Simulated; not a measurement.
# O4Cu4Li4, PBE: a self-consistent calculation at fixed positions

Program: an electronic-structure code (development build), plane waves with its own PAW datasets. The cell is a slab in vacuum. It was generated, and needn't be a real material.

## Input

Lengths are in Å, energies in eV and positions fractional. Keys for the starting density, mixing and convergence are left out.

```yaml
crystal:
  lattice:
    - [6.081818, 0.0, 0.0]
    - [-1.130097, 3.47936, 0.0]
    - [0.0, 0.0, 20.474315]
  atoms:
    - { symbol: O, position: [0.304716, 0.061192, 0.125764] }
    - { symbol: O, position: [0.304861, 0.573784, 0.23887] }
    - { symbol: O, position: [0.692704, 0.247745, 0.239527] }
    - { symbol: O, position: [0.681536, 0.779356, 0.130251] }
    - { symbol: Cu, position: [0.305343, 0.058692, 0.041012], spin: 1.0 }
    - { symbol: Cu, position: [0.00955, 0.432305, 0.23937], spin: 1.0 }
    - { symbol: Cu, position: [0.693197, 0.761358, 0.039729], spin: 1.0 }
    - { symbol: Cu, position: [0.997127, 0.932628, 0.129314], spin: 1.0 }
    - { symbol: Li, position: [0.632111, 0.22868, 0.147136] }
    - { symbol: Li, position: [0.360036, 0.609045, 0.143279] }
    - { symbol: Li, position: [0.365797, 0.133056, 0.221278] }
    - { symbol: Li, position: [0.618803, 0.735431, 0.219069] }
kpoints:
  mp_grid: { grid: [3, 5, 1], shift: [0.5, 0.0, 0.0] }
magnetization:
  spin_polarized: true
scf:
  occupations: { method: cold, width: 0.179 }
hamiltonian:
  pseudopotentials: { kind: paw }
  xc: pbe
basis:
  ecutwfc: 420
```

## Result

- Free energy: -29588.3983 eV per cell, -2465.6999 eV per atom (its zero depends on the PAW datasets)
- Energy extrapolated to zero smearing: -29588.4070 eV per cell
- Valence electrons: 112
- k-points at the start of the run: 8
- Spin: collinear
- Total spin moment of the cell: about 0.6 μB

Electrons near each atom are the smooth valence density's integral over a sphere (radii in Å: O 0.95, Cu 1.40, Li 1.40). The spheres may overlap, only waves up to 11 Å⁻¹ are summed, and the values aren't ionic charges. The spin moments are the program's own, from other spheres that don't overlap.

| Atom | Electrons | Spin moment, μB |
|---|---|---|
| O 1 | 5.83 | 0.00 |
| O 2 | 5.74 | 0.15 |
| O 3 | 5.65 | 0.18 |
| O 4 | 5.78 | 0.00 |
| Cu 5 | 18.77 | -0.01 |
| Cu 6 | 19.32 | 0.30 |
| Cu 7 | 18.46 | -0.01 |
| Cu 8 | 19.29 | 0.01 |
| Li 9 | 4.28 | 0.00 |
| Li 10 | 4.25 | 0.00 |
| Li 11 | 4.11 | 0.00 |
| Li 12 | 4.37 | 0.00 |

Long-wave Fourier components of the smooth valence density, as its integral over the cell times exp(-iG·r), in electrons:

| h k l | d, Å | Re | Im |
|---|---|---|---|
| 0 0 1 | 20.474 | 64.5 | -73.0 |
| 0 0 2 | 10.237 | -5.86 | -59.7 |
| 0 0 3 | 6.825 | -9.77 | -12.7 |
| 1 0 0 | 5.784 | 7.72 | -1.19 |
| 1 0 1 | 5.566 | -5.52 | -14.0 |
| 1 0 -1 | 5.566 | -3.17 | 13.6 |
| 0 0 4 | 5.119 | 16.5 | -13.3 |
| 1 0 2 | 5.036 | -20.5 | -3.76 |
| 1 0 -2 | 5.036 | -19.7 | 5.57 |
| 1 0 3 | 4.413 | -15.6 | 10.9 |
| 1 0 -3 | 4.413 | -16.5 | -10.6 |
| 0 0 5 | 4.095 | 4.96 | -33.6 |
| 1 0 4 | 3.833 | -6.27 | 10.0 |
| 1 0 -4 | 3.833 | -5.13 | -11.3 |

This state isn't known to be the ground state.
